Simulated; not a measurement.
# FCu3, PBE: a self-consistent calculation at fixed positions

Program: an electronic-structure code (development build), plane waves with its own PAW datasets. The cell is a known structure type with other elements put in, at an estimated volume. It was generated, and needn't be a real material.

## Input

Lengths are in Å, energies in eV and positions fractional. Keys for the starting density, mixing and convergence are left out.

```yaml
crystal:
  lattice:
    - [3.91185422, 0.0, 0.0]
    - [0.0, 3.91185422, 0.0]
    - [0.0, 0.0, 3.91185422]
  atoms:
    - { symbol: F, position: [0.0, 0.0, 0.0] }
    - { symbol: Cu, position: [0.5, 0.0, 0.0], spin: 1, spin_axis: [1.0, 0.0, 0.0] }
    - { symbol: Cu, position: [0.0, 0.5, 0.0], spin: 1, spin_axis: [1.0, 0.0, 0.0] }
    - { symbol: Cu, position: [0.0, 0.0, 0.5], spin: 1, spin_axis: [1.0, 0.0, 0.0] }
kpoints:
  mp_grid: { grid: [5, 5, 5], shift: [0.5, 0.5, 0.5] }
magnetization:
  noncollinear: true
  spin_orbit: false
  spin_spiral: { q: [-0.326, 0.298, 0.466] }
scf:
  occupations: { method: methfessel_paxton, width: 0.0846 }
hamiltonian:
  pseudopotentials: { kind: paw }
  xc: pbe
basis:
  ecutwfc: 420
```

## Result

- Free energy: -20678.4554 eV per cell, -5169.6138 eV per atom (its zero depends on the PAW datasets)
- Energy extrapolated to zero smearing: -20678.4548 eV per cell
- Valence electrons: 64
- k-points at the start of the run: 63
- Spin: spinor wavefunctions, with every site's spin moment under 0.01 μB

Electrons near each atom are the smooth valence density's integral over a sphere (radii in Å: F 0.96, Cu 1.40). The spheres may overlap, only waves up to 11 Å⁻¹ are summed, and the values aren't ionic charges.

| Atom | Electrons |
|---|---|
| F 1 | 6.86 |
| Cu 2 | 18.62 |
| Cu 3 | 18.62 |
| Cu 4 | 18.62 |

Long-wave Fourier components of the smooth valence density, as its integral over the cell times exp(-iG·r), in electrons:

| h k l | d, Å | Re | Im |
|---|---|---|---|
| 0 0 1 | 3.912 | 21.8 | 0.00 |
| 0 1 0 | 3.912 | 21.8 | 0.00 |
| 1 0 0 | 3.912 | 21.8 | 0.00 |
| 0 1 1 | 2.766 | -8.93 | 0.00 |
| 0 1 -1 | 2.766 | -8.93 | 0.00 |
| 1 0 1 | 2.766 | -8.93 | 0.00 |
| 1 0 -1 | 2.766 | -8.93 | 0.00 |
| 1 1 0 | 2.766 | -8.94 | 0.00 |
| 1 -1 0 | 2.766 | -8.93 | 0.00 |
| 1 1 1 | 2.259 | -33.0 | 0.00 |
| 1 1 -1 | 2.259 | -33.0 | 0.00 |
| 1 -1 1 | 2.259 | -33.0 | 0.00 |
| 1 -1 -1 | 2.259 | -33.0 | 0.00 |
| 0 0 2 | 1.956 | 37.6 | 0.00 |

This state isn't known to be the ground state.
